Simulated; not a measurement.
# F6I2Ge4, PBE: a self-consistent calculation at fixed positions

Program: an electronic-structure code (development build), plane waves with its own PAW datasets. The cell is a known structure type with other elements put in, then strained and with its atoms displaced. It was generated, and needn't be a real material.

## Input

Lengths are in Å, energies in eV and positions fractional. Keys for the starting density, mixing and convergence are left out.

```yaml
crystal:
  lattice:
    - [0.028612, 4.067922, -0.033435]
    - [6.419193, -1.98977, 0.155051]
    - [-0.191384, 0.071443, -8.815657]
  atoms:
    - { symbol: F, position: [0.228466, 0.415859, 0.459608] }
    - { symbol: F, position: [0.787067, 0.568789, 0.953745] }
    - { symbol: F, position: [0.195802, 0.416461, 0.0438] }
    - { symbol: F, position: [0.787547, 0.567994, 0.538489] }
    - { symbol: I, position: [0.043178, 0.02168, 0.759245] }
    - { symbol: I, position: [0.975892, 0.971518, 0.246971] }
    - { symbol: F, position: [0.289139, 0.570335, 0.746775] }
    - { symbol: F, position: [0.719227, 0.419247, 0.25383] }
    - { symbol: Ge, position: [0.387079, 0.729933, 0.573171] }
    - { symbol: Ge, position: [0.650509, 0.274908, 0.063116] }
    - { symbol: Ge, position: [0.348492, 0.72944, 0.933195] }
    - { symbol: Ge, position: [0.620331, 0.276682, 0.445954] }
kpoints:
  mp_grid: { grid: [5, 3, 2], shift: [0.0, 0.0, 0.5] }
magnetization:
  spin_polarized: false
scf:
  occupations: { method: fermi_dirac }
  lower_state_search: "off"
hamiltonian:
  pseudopotentials: { kind: paw }
  xc: pbe
basis:
  ecutwfc: 420
```

## Result

- Free energy: -37057.4130 eV per cell, -3088.1178 eV per atom (its zero depends on the PAW datasets)
- Energy extrapolated to zero smearing: -37057.4130 eV per cell
- Valence electrons: 132
- k-points at the start of the run: 15
- Spin: not polarised

Electrons near each atom are the smooth valence density's integral over a sphere (radii in Å: F 0.96, I 1.40, Ge 1.40). The spheres may overlap, only waves up to 11 Å⁻¹ are summed, and the values aren't ionic charges.

| Atom | Electrons |
|---|---|
| F 1 | 6.70 |
| F 2 | 6.68 |
| F 3 | 6.68 |
| F 4 | 6.71 |
| I 5 | 15.12 |
| I 6 | 15.11 |
| F 7 | 6.76 |
| F 8 | 6.74 |
| Ge 9 | 12.70 |
| Ge 10 | 12.74 |
| Ge 11 | 12.65 |
| Ge 12 | 12.76 |

Long-wave Fourier components of the smooth valence density, as its integral over the cell times exp(-iG·r), in electrons:

| h k l | d, Å | Re | Im |
|---|---|---|---|
| 0 0 1 | 8.809 | 0.77 | 1.64 |
| 0 1 0 | 6.428 | -13.0 | -0.80 |
| 0 1 -1 | 5.303 | 24.6 | 0.62 |
| 0 1 1 | 5.089 | -21.4 | 0.18 |
| 0 0 2 | 4.404 | 14.2 | -0.16 |
| 1 0 0 | 3.894 | -1.64 | -0.95 |
| 1 -1 0 | 3.862 | -0.40 | -2.36 |
| 0 1 -2 | 3.709 | -34.9 | -3.91 |
| 1 -1 1 | 3.575 | -19.7 | -0.23 |
| 1 0 1 | 3.565 | 27.2 | -2.27 |
| 0 1 2 | 3.562 | -34.4 | -2.43 |
| 1 0 -1 | 3.558 | -17.1 | 1.18 |
| 1 -1 -1 | 3.500 | 12.9 | 0.96 |
| 0 2 0 | 3.214 | 2.06 | 3.86 |

This state isn't known to be the ground state.
